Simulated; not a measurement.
# Si2Er2Al, PBE: a self-consistent calculation at fixed positions

Program: an electronic-structure code (development build), plane waves with its own PAW datasets. The cell is strained, with displaced atoms. It was generated, and needn't be a real material.

## Input

Lengths are in Å, energies in eV and positions fractional. Keys for the starting density, mixing and convergence are left out.

```yaml
crystal:
  lattice:
    - [-0.022743, 0.006846, 3.999882]
    - [4.260459, -2.859095, 1.97088]
    - [4.273473, 2.844586, -2.019241]
  atoms:
    - { symbol: Si, position: [0.738713, 0.734285, 0.279813] }
    - { symbol: Si, position: [0.203442, 0.252439, 0.724822] }
    - { symbol: Er, position: [0.515115, 0.730743, 0.684814] }
    - { symbol: Er, position: [0.50419, 0.277179, 0.278896] }
    - { symbol: Al, position: [0.017746, 0.011084, 0.001077] }
kpoints:
  mp_grid: { grid: [6, 4, 4], shift: [0.0, 0.5, 0.0] }
magnetization:
  spin_polarized: false
scf:
  occupations: { method: fermi_dirac }
  lower_state_search: "off"
hamiltonian:
  pseudopotentials: { kind: paw }
  xc: pbe
basis:
  ecutwfc: 420
```

## Result

- Free energy: -25983.4307 eV per cell, -5196.6861 eV per atom (its zero depends on the PAW datasets)
- Energy extrapolated to zero smearing: -25982.8948 eV per cell
- Valence electrons: 55
- k-points at the start of the run: 48
- Spin: not polarised

Electrons near each atom are the smooth valence density's integral over a sphere (radii in Å: Si 1.40, Er 1.40, Al 1.40). The spheres may overlap, only waves up to 11 Å⁻¹ are summed, and the values aren't ionic charges.

| Atom | Electrons |
|---|---|
| Si 1 | 3.51 |
| Si 2 | 3.53 |
| Er 3 | 20.12 |
| Er 4 | 20.11 |
| Al 5 | 2.37 |

Long-wave Fourier components of the smooth valence density, as its integral over the cell times exp(-iG·r), in electrons:

| h k l | d, Å | Re | Im |
|---|---|---|---|
| 0 1 0 | 4.753 | -3.90 | -0.01 |
| 0 0 1 | 4.739 | -9.77 | -1.22 |
| 0 1 1 | 4.267 | -25.8 | -2.83 |
| 1 0 -1 | 3.638 | 7.94 | -2.70 |
| 1 1 0 | 3.606 | 1.19 | -1.34 |
| 1 0 0 | 3.281 | -29.6 | 1.82 |
| 1 1 -1 | 3.271 | -28.5 | 5.93 |
| 0 1 -1 | 2.855 | 26.0 | -4.02 |
| 1 -1 -1 | 2.615 | 23.3 | -3.51 |
| 1 0 -2 | 2.605 | 20.9 | -5.98 |
| 1 1 1 | 2.587 | 24.5 | 0.71 |
| 1 2 0 | 2.587 | 25.3 | -2.83 |
| 0 2 1 | 2.550 | 14.6 | 0.89 |
| 0 1 2 | 2.543 | 16.8 | 3.48 |

This state isn't known to be the ground state.
